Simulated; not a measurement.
# Sr2O6S2, PBE: a self-consistent calculation at fixed positions

Program: an electronic-structure code (development build), plane waves with its own PAW datasets. The cell is a slab in vacuum. It was generated, and needn't be a real material.

## Input

Lengths are in Å, energies in eV and positions fractional. Keys for the starting density, mixing and convergence are left out.

```yaml
crystal:
  lattice:
    - [5.404838, 0.0, 0.0]
    - [-2.719469, 4.859348, 0.0]
    - [0.0, 0.0, 20.48646012]
  atoms:
    - { symbol: Sr, position: [0.550781, 0.474175, 0.58509181] }
    - { symbol: Sr, position: [0.884496, 0.127615, 0.46672378] }
    - { symbol: O, position: [0.028933, 0.449041, 0.57928671] }
    - { symbol: O, position: [0.365816, 0.123653, 0.47155899] }
    - { symbol: S, position: [0.206155, 0.782285, 0.52505316] }
    - { symbol: S, position: [0.532098, 0.449897, 0.41490819] }
    - { symbol: O, position: [0.548805, 0.950501, 0.58457412] }
    - { symbol: O, position: [0.032594, 0.956008, 0.58120264] }
    - { symbol: O, position: [0.872411, 0.624098, 0.46604853] }
    - { symbol: O, position: [0.388343, 0.625423, 0.46716236] }
kpoints:
  mp_grid: { grid: [4, 4, 1], shift: [0.0, 0.5, 0.0] }
magnetization:
  spin_polarized: false
scf:
  occupations: { method: fermi_dirac, width: 0.1348 }
  lower_state_search: "off"
hamiltonian:
  pseudopotentials: { kind: paw }
  xc: pbe
efield:
  axis: 3
  dipole_correction: true
  amplitude: 0.165
basis:
  ecutwfc: 420
```

## Result

- Free energy: -12292.0743 eV per cell, -1229.2074 eV per atom (its zero depends on the PAW datasets)
- Energy extrapolated to zero smearing: -12291.9443 eV per cell
- Valence electrons: 68
- k-points at the start of the run: 8
- Spin: not polarised

Electrons near each atom are the smooth valence density's integral over a sphere (radii in Å: Sr 1.40, O 0.95, S 1.32). The spheres may overlap, only waves up to 11 Å⁻¹ are summed, and the values aren't ionic charges.

| Atom | Electrons |
|---|---|
| Sr 1 | 7.97 |
| Sr 2 | 8.00 |
| O 3 | 5.46 |
| O 4 | 5.56 |
| S 5 | 5.45 |
| S 6 | 5.38 |
| O 7 | 5.41 |
| O 8 | 5.43 |
| O 9 | 5.57 |
| O 10 | 5.60 |

Long-wave Fourier components of the smooth valence density, as its integral over the cell times exp(-iG·r), in electrons:

| h k l | d, Å | Re | Im |
|---|---|---|---|
| 0 0 1 | 20.486 | -62.0 | 6.17 |
| 0 0 2 | 10.243 | 46.1 | -9.52 |
| 0 0 3 | 6.829 | -25.3 | 8.32 |
| 0 0 4 | 5.122 | 5.80 | -2.53 |
| 0 1 0 | 4.859 | -3.66 | 1.93 |
| 1 -1 0 | 4.731 | 2.67 | -2.37 |
| 0 1 1 | 4.728 | 1.35 | -0.54 |
| 0 1 -1 | 4.728 | 4.42 | -3.39 |
| 1 0 0 | 4.716 | -2.67 | -0.50 |
| 1 -1 1 | 4.609 | -2.38 | 0.35 |
| 1 -1 -1 | 4.609 | -1.47 | 3.80 |
| 1 0 1 | 4.596 | 2.27 | 2.03 |
| 1 0 -1 | 4.596 | 1.48 | -0.35 |
| 0 1 2 | 4.390 | 1.70 | -0.33 |

This state isn't known to be the ground state.
